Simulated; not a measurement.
# Hg2CuHf, PBE: a self-consistent calculation at fixed positions

Program: an electronic-structure code (development build), plane waves with its own PAW datasets. The cell is strained, with displaced atoms. It was generated, and needn't be a real material.

## Input

Lengths are in Å, energies in eV and positions fractional. Keys for the starting density, mixing and convergence are left out.

```yaml
crystal:
  lattice:
    - [0.086718, 3.525978, 3.364556]
    - [3.561575, 0.030306, 3.420968]
    - [3.677129, 3.697944, -0.085248]
  atoms:
    - { symbol: Hg, position: [0.960379, 0.016948, 0.985445] }
    - { symbol: Hg, position: [0.742936, 0.757513, 0.744785] }
    - { symbol: Cu, position: [0.487198, 0.503971, 0.498084], spin: 1, spin_axis: [1.0, 0.0, 0.0] }
    - { symbol: Hf, position: [0.226207, 0.260717, 0.27739] }
kpoints:
  mp_grid: { grid: [5, 5, 4], shift: [0.0, 0.5, 0.0] }
magnetization:
  noncollinear: true
  spin_orbit: false
  spin_spiral: { q: [0.5, 0.0, 0.0] }
scf:
  occupations: { method: fermi_dirac }
hamiltonian:
  pseudopotentials: { kind: paw }
  xc: pbe
basis:
  ecutwfc: 420
```

## Result

- Free energy: -49972.4244 eV per cell, -12493.1061 eV per atom (its zero depends on the PAW datasets)
- Energy extrapolated to zero smearing: -49972.3931 eV per cell
- Valence electrons: 85
- k-points at the start of the run: 51
- Spin: spinor wavefunctions, with every site's spin moment under 0.01 μB

Electrons near each atom are the smooth valence density's integral over a sphere (radii in Å: Hg 1.40, Cu 1.40, Hf 1.40). The spheres may overlap, only waves up to 11 Å⁻¹ are summed, and the values aren't ionic charges.

| Atom | Electrons |
|---|---|
| Hg 1 | 18.64 |
| Hg 2 | 18.54 |
| Cu 3 | 18.25 |
| Hf 4 | 23.64 |

Long-wave Fourier components of the smooth valence density, as its integral over the cell times exp(-iG·r), in electrons:

| h k l | d, Å | Re | Im |
|---|---|---|---|
| 0 0 1 | 4.221 | -5.04 | -3.59 |
| 1 1 1 | 4.086 | 0.93 | 7.39 |
| 0 1 0 | 4.048 | -1.76 | -6.20 |
| 1 0 0 | 3.961 | 0.80 | -2.36 |
| 1 0 1 | 3.590 | -4.34 | 5.57 |
| 0 1 1 | 3.572 | -2.93 | 4.36 |
| 1 1 0 | 3.433 | -3.37 | 1.32 |
| 1 1 2 | 2.606 | 49.8 | 1.21 |
| 0 1 -1 | 2.532 | 49.4 | -1.82 |
| 1 0 -1 | 2.483 | 47.9 | 7.38 |
| 1 2 1 | 2.467 | 48.3 | -0.65 |
| 1 -1 0 | 2.464 | 47.4 | 9.08 |
| 2 1 1 | 2.433 | 46.6 | 8.23 |
| 1 0 2 | 2.216 | -0.40 | 6.90 |

This state isn't known to be the ground state.
